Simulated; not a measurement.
# IrCd2Na3O5F, a composed functional: a self-consistent calculation at fixed positions

Program: an electronic-structure code (development build), plane waves with its own PAW datasets. The cell is a crystal's, with a point defect. It was generated, and needn't be a real material.

## Input

Lengths are in Å, energies in eV and positions fractional. Keys for the starting density, mixing and convergence are left out.

```yaml
crystal:
  lattice:
    - [2.77529, 4.941981, -0.004308]
    - [2.896567, -5.012183, -0.020791]
    - [1.967827, -0.033073, -5.33173]
  atoms:
    - { symbol: Ir, position: [0.001546, 0.996424, 0.983498] }
    - { symbol: Cd, position: [0.676798, 0.343634, 0.986918] }
    - { symbol: Cd, position: [0.346249, 0.681512, 0.997171] }
    - { symbol: Na, position: [0.503319, 0.497507, 0.494979] }
    - { symbol: Na, position: [0.820668, 0.154648, 0.498307] }
    - { symbol: Na, position: [0.171848, 0.83667, 0.489163] }
    - { symbol: O, position: [0.633245, 0.941226, 0.214561] }
    - { symbol: O, position: [0.062917, 0.360268, 0.797529] }
    - { symbol: O, position: [0.370535, 0.070144, 0.779681] }
    - { symbol: O, position: [0.953823, 0.638588, 0.210312] }
    - { symbol: O, position: [0.767028, 0.789251, 0.79195] }
    - { symbol: F, position: [0.210175, 0.203633, 0.204412] }
kpoints:
  mp_grid: { grid: [4, 4, 4], shift: [0.5, 0.0, 0.0] }
magnetization:
  spin_polarized: false
scf:
  occupations: { method: gaussian, width: 0.2131 }
  lower_state_search: "off"
hamiltonian:
  pseudopotentials: { kind: paw }
  xc: { exchange: { rpbe: 0.33, slater: 0.67 }, correlation: pbesol }
basis:
  ecutwfc: 420
```

## Result

- Free energy: -35967.4596 eV per cell, -2997.2883 eV per atom (its zero depends on the PAW datasets)
- Energy extrapolated to zero smearing: -35967.3798 eV per cell
- Valence electrons: 121
- k-points at the start of the run: 32
- Spin: not polarised

Electrons near each atom are the smooth valence density's integral over a sphere (radii in Å: Ir 1.40, Cd 1.40, Na 1.40, O 0.95, F 0.96). The spheres may overlap, only waves up to 11 Å⁻¹ are summed, and the values aren't ionic charges.

| Atom | Electrons |
|---|---|
| Ir 1 | 16.46 |
| Cd 2 | 18.79 |
| Cd 3 | 18.88 |
| Na 4 | 8.41 |
| Na 5 | 8.46 |
| Na 6 | 8.44 |
| O 7 | 5.58 |
| O 8 | 5.61 |
| O 9 | 5.61 |
| O 10 | 5.58 |
| O 11 | 5.66 |
| F 12 | 6.72 |

Long-wave Fourier components of the smooth valence density, as its integral over the cell times exp(-iG·r), in electrons:

| h k l | d, Å | Re | Im |
|---|---|---|---|
| 0 0 1 | 5.323 | 33.2 | 1.40 |
| 1 -1 0 | 4.976 | 0.67 | -0.16 |
| 0 1 0 | 4.729 | 3.87 | 0.55 |
| 1 0 0 | 4.644 | 0.59 | 0.27 |
| 0 1 1 | 4.260 | -0.23 | 0.79 |
| 1 0 1 | 4.188 | -2.24 | -0.52 |
| 1 -1 -1 | 3.641 | -2.19 | -0.04 |
| 1 -1 1 | 3.629 | -2.52 | 0.70 |
| 0 1 -1 | 3.087 | -5.14 | 0.95 |
| 1 0 -1 | 3.067 | -0.67 | 0.95 |
| 1 -2 0 | 2.842 | 15.2 | 3.73 |
| 1 1 1 | 2.800 | 12.9 | -3.04 |
| 2 -1 0 | 2.786 | 12.2 | -2.84 |
| 1 -2 -1 | 2.732 | 29.4 | -1.54 |

This state isn't known to be the ground state.
